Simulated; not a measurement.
# Cd, PBE: a self-consistent calculation at fixed positions

Program: an electronic-structure code (development build), plane waves with its own PAW datasets. The system is an isolated atom, molecule or cluster in a periodic box.

## Input

Lengths are in Å, energies in eV and positions fractional. Keys for the starting density, mixing and convergence are left out.

```yaml
crystal:
  lattice:
    - [7.686539, 0.0, 0.0]
    - [0.0, 6.701718, 0.0]
    - [0.0, 0.0, 5.536091]
  atoms:
    - { symbol: Cd, position: [0.612052, 0.210234, 0.3837] }
kpoints:
  mp_grid: { grid: [1, 1, 1], shift: [0.0, 0.0, 0.0] }
magnetization:
  spin_polarized: false
scf:
  occupations: { method: fermi_dirac }
  lower_state_search: "off"
hamiltonian:
  pseudopotentials: { kind: paw }
  xc: pbe
basis:
  ecutwfc: 420
```

## Result

- Free energy: -8254.0324 eV per cell, -8254.0324 eV per atom (its zero depends on the PAW datasets)
- Energy extrapolated to zero smearing: -8254.0324 eV per cell
- Valence electrons: 20
- k-points at the start of the run: 1
- Spin: not polarised

Electrons near each atom are the smooth valence density's integral over a sphere (radii in Å: Cd 1.40). The spheres may overlap, only waves up to 11 Å⁻¹ are summed, and the values aren't ionic charges.

| Atom | Electrons |
|---|---|
| Cd 1 | 18.56 |

Long-wave Fourier components of the smooth valence density, as its integral over the cell times exp(-iG·r), in electrons:

| h k l | d, Å | Re | Im |
|---|---|---|---|
| 1 0 0 | 7.686 | -14.2 | 12.1 |
| 0 1 0 | 6.702 | 4.50 | -17.6 |
| 0 0 1 | 5.536 | -13.0 | -11.6 |
| 1 1 0 | 5.051 | 7.49 | 15.4 |
| 1 -1 0 | 5.051 | -13.9 | -9.88 |
| 1 0 1 | 4.492 | 16.4 | 0.44 |
| 1 0 -1 | 4.492 | 2.23 | -16.3 |
| 0 1 1 | 4.268 | -13.4 | 8.97 |
| 0 1 -1 | 4.268 | 7.45 | 14.3 |
| 2 0 0 | 3.843 | 2.51 | -15.3 |
| 1 1 1 | 3.732 | 4.16 | -14.7 |
| 1 1 -1 | 3.732 | -14.1 | -5.73 |
| 1 -1 1 | 3.732 | 3.37 | 14.9 |
| 1 -1 -1 | 3.732 | 15.1 | -1.73 |

This state isn't known to be the ground state.
